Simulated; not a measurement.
# Y2O4Cu2, PBE +U: a self-consistent calculation at fixed positions

Program: an electronic-structure code (development build), plane waves with its own PAW datasets. The cell is strained, with displaced atoms. It was generated, and needn't be a real material.

## Input

Lengths are in Å, energies in eV and positions fractional. Keys for the starting density, mixing and convergence are left out.

```yaml
crystal:
  lattice:
    - [1.825584, 3.146399, -0.026059]
    - [-1.771541, 3.115198, 0.055162]
    - [-0.261724, 0.054143, 11.313068]
  atoms:
    - { symbol: "Y", position: [0.010799, 0.984355, 0.015245] }
    - { symbol: "Y", position: [0.035738, 0.970195, 0.512528] }
    - { symbol: O, position: [0.43174, 0.270738, 0.090996] }
    - { symbol: O, position: [0.602385, 0.645764, 0.605314] }
    - { symbol: O, position: [0.332191, 0.360835, 0.416204] }
    - { symbol: O, position: [0.695479, 0.647366, 0.902637] }
    - { symbol: Cu, position: [0.296359, 0.396727, 0.258324] }
    - { symbol: Cu, position: [0.672937, 0.625631, 0.767918] }
kpoints:
  mp_grid: { grid: [6, 6, 2], shift: [0.5, 0.5, 0.5] }
magnetization:
  spin_polarized: true
scf:
  occupations: { method: fermi_dirac }
hamiltonian:
  pseudopotentials: { kind: paw }
  xc: pbe
  hubbard:
    projectors: all-electron-ortho-atomic
    sites: [{ species: Cu, l: d, u_eff: 5.12 }]
basis:
  ecutwfc: 420
```

## Result

- Free energy: -23222.9005 eV per cell, -2902.8626 eV per atom (its zero depends on the PAW datasets)
- Energy extrapolated to zero smearing: -23222.9004 eV per cell
- Valence electrons: 84
- k-points at the start of the run: 36
- Spin: collinear, with every site's spin moment under 0.01 μB

Electrons near each atom are the smooth valence density's integral over a sphere (radii in Å: Y 1.40, O 0.95, Cu 1.40). The spheres may overlap, only waves up to 11 Å⁻¹ are summed, and the values aren't ionic charges.

| Atom | Electrons |
|---|---|
| Y 1 | 9.02 |
| Y 2 | 9.03 |
| O 3 | 5.74 |
| O 4 | 5.75 |
| O 5 | 5.72 |
| O 6 | 5.94 |
| Cu 7 | 18.90 |
| Cu 8 | 20.11 |

Long-wave Fourier components of the smooth valence density, as the integral over the cell of the density times exp(-iG·r), in electrons:

| h k l | d, Å | Re | Im |
|---|---|---|---|
| 0 0 1 | 11.304 | 1.13 | 0.66 |
| 0 0 2 | 5.652 | -9.24 | 2.44 |
| 0 0 3 | 3.768 | -2.84 | -0.18 |
| 1 0 0 | 3.141 | -12.2 | -1.50 |
| 1 1 0 | 3.130 | -4.16 | 0.01 |
| 0 1 0 | 3.093 | -20.6 | 2.31 |
| 1 0 -1 | 3.054 | 33.7 | 8.64 |
| 1 1 1 | 3.025 | 34.9 | -0.66 |
| 0 1 1 | 3.018 | -26.1 | 0.32 |
| 1 1 -1 | 3.009 | -39.0 | -2.22 |
| 1 0 1 | 2.999 | -34.1 | 3.77 |
| 0 1 -1 | 2.950 | 28.7 | 0.65 |
| 0 0 4 | 2.826 | 23.9 | -11.4 |
| 1 0 -2 | 2.787 | 17.0 | -0.87 |

This state isn't known to be the ground state.
